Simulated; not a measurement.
# PO, r2SCAN: a self-consistent calculation at fixed positions

Program: an electronic-structure code (development build), plane waves with its own PAW datasets. The system is an isolated atom, molecule or cluster in a periodic box.

## Input

Lengths are in Å, energies in eV and positions fractional. Keys for the starting density, mixing and convergence are left out.

```yaml
crystal:
  lattice:
    - [11.440905, 0.0, 0.0]
    - [0.0, 12.390213, 0.0]
    - [0.0, 0.0, 12.009264]
  atoms:
    - { symbol: P, position: [0.94188, 0.928866, 0.676158] }
    - { symbol: O, position: [0.030923, 0.961081, 0.837754] }
kpoints:
  mp_grid: { grid: [1, 1, 1], shift: [0.0, 0.0, 0.0] }
magnetization:
  spin_polarized: false
scf:
  occupations: { method: fermi_dirac }
  lower_state_search: "off"
hamiltonian:
  pseudopotentials: { kind: paw }
  xc: r2scan
basis:
  ecutwfc: 500
```

## Result

- Free energy: -1319.8830 eV per cell, -659.9415 eV per atom (its zero depends on the PAW datasets)
- Energy extrapolated to zero smearing: -1319.7706 eV per cell
- Valence electrons: 11
- k-points at the start of the run: 1
- Spin: not polarised

Electrons near each atom are the smooth valence density's integral over a sphere (radii in Å: P 1.39, O 0.95). The spheres may overlap, only waves up to 11 Å⁻¹ are summed, and the values aren't ionic charges.

| Atom | Electrons |
|---|---|
| P 1 | 3.62 |
| O 2 | 5.19 |

Long-wave Fourier components of the smooth valence density, as its integral over the cell times exp(-iG·r), in electrons:

| h k l | d, Å | Re | Im |
|---|---|---|---|
| 0 1 0 | 12.390 | 9.93 | 3.39 |
| 0 0 1 | 12.009 | 1.28 | 9.18 |
| 1 0 0 | 11.441 | 10.1 | 0.36 |
| 0 1 1 | 8.623 | -1.42 | 8.27 |
| 0 1 -1 | 8.623 | 4.23 | -8.31 |
| 1 1 0 | 8.405 | 8.79 | 3.25 |
| 1 -1 0 | 8.405 | 9.48 | -2.88 |
| 1 0 1 | 8.284 | 1.08 | 7.18 |
| 1 0 -1 | 8.284 | 1.69 | -9.63 |
| 1 1 1 | 6.886 | -0.84 | 6.28 |
| 1 1 -1 | 6.886 | 4.60 | -8.38 |
| 1 -1 1 | 6.886 | 3.48 | 6.76 |
| 1 -1 -1 | 6.886 | -1.32 | -9.05 |
| 0 2 0 | 6.195 | 7.32 | 5.51 |

This state isn't known to be the ground state.
